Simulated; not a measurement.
# In2Er2, r2SCAN +U: a self-consistent calculation at fixed positions

Program: an electronic-structure code (development build), plane waves with its own PAW datasets. The cell matches entry 2310306 of the Crystallography Open Database, at 1.008 times its volume per atom.

## Input

Lengths are in Å, energies in eV and positions fractional. Keys for the starting density, mixing and convergence are left out.

```yaml
crystal:
  lattice:
    - [3.75442726, 3.75442726, 0.0]
    - [0.0, 3.75442726, 3.75442726]
    - [3.75442726, 0.0, 3.75442726]
  atoms:
    - { symbol: In, position: [0.25, 0.25, 0.25] }
    - { symbol: In, position: [0.75, 0.75, 0.75] }
    - { symbol: Er, position: [0.0, 0.0, 0.0] }
    - { symbol: Er, position: [0.5, 0.5, 0.5] }
kpoints:
  mp_grid: { grid: [4, 4, 4], shift: [0.0, 0.0, 0.0] }
magnetization:
  spin_polarized: true
scf:
  occupations: { method: gaussian, width: 0.2034 }
hamiltonian:
  pseudopotentials: { kind: paw }
  xc: r2scan
  hubbard:
    projectors: all-electron-ortho-atomic
    sites: [{ species: Er, l: f, u_eff: 4.01 }]
basis:
  ecutwfc: 500
```

## Result

- Free energy: -35424.7890 eV per cell, -8856.1972 eV per atom (its zero depends on the PAW datasets)
- Energy extrapolated to zero smearing: -35424.7637 eV per cell
- Valence electrons: 70
- k-points at the start of the run: 36 (the crystal's symmetry wasn't imposed)
- Spin: collinear
- Total spin moment of the cell: about 6.4 μB

Electrons near each atom are the smooth valence density's integral over a sphere (radii in Å: In 1.40, Er 1.40). The spheres may overlap, only waves up to 11 Å⁻¹ are summed, and the values aren't ionic charges. The spin moments are the program's own, from other spheres that don't overlap.

| Atom | Electrons | Spin moment, μB |
|---|---|---|
| In 1 | 11.54 | -0.01 |
| In 2 | 11.54 | -0.01 |
| Er 3 | 19.74 | 3.13 |
| Er 4 | 19.74 | 3.13 |

Long-wave Fourier components of the smooth valence density, as its integral over the cell times exp(-iG·r), in electrons:

| h k l | d, Å | Re | Im |
|---|---|---|---|
| 0 1 1 | 3.754 | 14.5 | 0.00 |
| 1 0 1 | 3.754 | 14.5 | 0.00 |
| 1 1 0 | 3.754 | 14.5 | 0.00 |
| 0 1 -1 | 2.655 | 39.6 | 0.00 |
| 1 0 -1 | 2.655 | 39.6 | 0.00 |
| 1 1 2 | 2.655 | 39.6 | 0.00 |
| 1 -1 0 | 2.655 | 39.6 | 0.00 |
| 1 2 1 | 2.655 | 39.6 | 0.00 |
| 2 1 1 | 2.655 | 39.6 | 0.00 |
| 0 0 2 | 2.168 | 11.6 | 0.00 |
| 0 2 0 | 2.168 | 11.6 | 0.00 |
| 2 0 0 | 2.168 | 11.6 | 0.00 |
| 2 2 2 | 2.168 | 11.6 | 0.00 |
| 0 2 2 | 1.877 | 27.4 | 0.00 |

This state isn't known to be the ground state. An open f shell has many self-consistent states, and a run often ends in a higher one.
